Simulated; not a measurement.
# Cl3Tm, PBE: a self-consistent calculation at fixed positions

Program: an electronic-structure code (development build), plane waves with its own PAW datasets. The cell is a known structure type with other elements put in, then strained and with its atoms displaced. It was generated, and needn't be a real material.

## Input

Lengths are in Å, energies in eV and positions fractional. Keys for the starting density, mixing and convergence are left out.

```yaml
crystal:
  lattice:
    - [4.827158, -0.084049, -0.0816]
    - [-0.084049, 4.649687, -0.049659]
    - [-0.0816, -0.049659, 4.801542]
  atoms:
    - { symbol: Cl, position: [0.992653, 0.512005, 0.466017] }
    - { symbol: Cl, position: [0.507936, 0.977303, 0.516418] }
    - { symbol: Cl, position: [0.501641, 0.508738, 0.020904] }
    - { symbol: Tm, position: [0.989981, 0.999017, 0.01386] }
kpoints:
  mp_grid: { grid: [4, 4, 4], shift: [0.0, 0.5, 0.5] }
magnetization:
  spin_polarized: false
scf:
  occupations: { method: fermi_dirac }
  lower_state_search: "off"
hamiltonian:
  pseudopotentials: { kind: paw }
  xc: pbe
basis:
  ecutwfc: 420
```

## Result

- Free energy: -16155.1115 eV per cell, -4038.7779 eV per atom (its zero depends on the PAW datasets)
- Energy extrapolated to zero smearing: -16154.8329 eV per cell
- Valence electrons: 44
- k-points at the start of the run: 32
- Spin: not polarised

Electrons near each atom are the smooth valence density's integral over a sphere (radii in Å: Cl 1.28, Tm 1.40). The spheres may overlap, only waves up to 11 Å⁻¹ are summed, and the values aren't ionic charges.

| Atom | Electrons |
|---|---|
| Cl 1 | 6.12 |
| Cl 2 | 6.09 |
| Cl 3 | 6.10 |
| Tm 4 | 20.49 |

Long-wave Fourier components of the smooth valence density, as the integral over the cell of the density times exp(-iG·r), in electrons:

| h k l | d, Å | Re | Im |
|---|---|---|---|
| 1 0 0 | 4.823 | 13.5 | 1.79 |
| 0 0 1 | 4.799 | 13.5 | -2.96 |
| 0 1 0 | 4.647 | 13.4 | 1.56 |
| 1 0 -1 | 3.462 | 12.6 | 3.01 |
| 1 -1 0 | 3.408 | 12.7 | 1.42 |
| 0 1 -1 | 3.375 | 12.5 | -0.89 |
| 1 0 1 | 3.345 | 12.7 | -1.53 |
| 0 1 1 | 3.302 | 12.5 | -0.18 |
| 1 1 0 | 3.288 | 12.5 | 0.68 |
| 1 -1 -1 | 2.789 | 24.3 | 2.15 |
| 1 -1 1 | 2.768 | 24.0 | -0.59 |
| 1 1 -1 | 2.763 | 23.9 | 2.38 |
| 1 1 1 | 2.664 | 23.3 | -0.33 |
| 2 0 0 | 2.411 | 20.6 | 1.66 |

This state isn't known to be the ground state. Spin polarisation was switched off, and a magnetic state may lie much lower.
